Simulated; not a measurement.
# Ir2Si2Nb2, a composed functional: a self-consistent calculation at fixed positions

Program: an electronic-structure code (development build), plane waves with its own PAW datasets. The cell is a slab in vacuum. It was generated, and needn't be a real material.

## Input

Lengths are in Å, energies in eV and positions fractional. Keys for the starting density, mixing and convergence are left out.

```yaml
crystal:
  lattice:
    - [3.661797, 0.0, 0.0]
    - [-0.108227, -3.455793, 0.0]
    - [0.0, 0.0, 22.90051933]
  atoms:
    - { symbol: Ir, position: [0.387414, 0.720885, 0.37117062] }
    - { symbol: Ir, position: [0.903857, 0.294453, 0.42804428] }
    - { symbol: Si, position: [0.917016, 0.782921, 0.58973023] }
    - { symbol: Si, position: [0.855143, 0.320987, 0.53752115] }
    - { symbol: Nb, position: [0.392802, 0.769468, 0.5032605] }
    - { symbol: Nb, position: [0.339739, 0.278382, 0.62882938] }
kpoints:
  mp_grid: { grid: [5, 5, 1], shift: [0.0, 0.0, 0.0] }
magnetization:
  spin_polarized: false
scf:
  occupations: { method: fermi_dirac }
  lower_state_search: "off"
hamiltonian:
  pseudopotentials: { kind: paw }
  xc: { exchange: r2scan, correlation: pbe }
efield:
  axis: 3
  dipole_correction: true
basis:
  ecutwfc: 500
```

## Result

- Free energy: -34292.3050 eV per cell, -5715.3842 eV per atom (its zero depends on the PAW datasets)
- Energy extrapolated to zero smearing: -34292.1876 eV per cell
- Valence electrons: 68
- k-points at the start of the run: 13
- Spin: not polarised

Electrons near each atom are the smooth valence density's integral over a sphere (radii in Å: Ir 1.40, Si 1.40, Nb 1.40). The spheres may overlap, only waves up to 11 Å⁻¹ are summed, and the values aren't ionic charges.

| Atom | Electrons |
|---|---|
| Ir 1 | 15.58 |
| Ir 2 | 15.78 |
| Si 3 | 4.33 |
| Si 4 | 4.43 |
| Nb 5 | 11.36 |
| Nb 6 | 11.29 |

Long-wave Fourier components of the smooth valence density, as its integral over the cell times exp(-iG·r), in electrons:

| h k l | d, Å | Re | Im |
|---|---|---|---|
| 0 0 1 | 22.901 | -55.6 | -7.00 |
| 0 0 2 | 11.450 | 25.9 | 11.3 |
| 0 0 3 | 7.633 | 3.51 | -11.6 |
| 0 0 4 | 5.725 | -18.1 | 8.33 |
| 0 0 5 | 4.580 | 14.8 | -3.46 |
| 0 0 6 | 3.817 | -1.42 | -0.87 |
| 1 0 0 | 3.660 | -7.28 | -10.6 |
| 1 0 1 | 3.614 | 6.14 | 7.06 |
| 1 0 -1 | 3.614 | 2.84 | 6.96 |
| 1 0 2 | 3.486 | -1.67 | 2.49 |
| 1 0 -2 | 3.486 | 4.80 | -0.36 |
| 0 1 0 | 3.456 | -5.98 | 0.51 |
| 0 1 1 | 3.417 | 12.5 | 1.62 |
| 0 1 -1 | 3.417 | -3.23 | -2.19 |

This state isn't known to be the ground state.
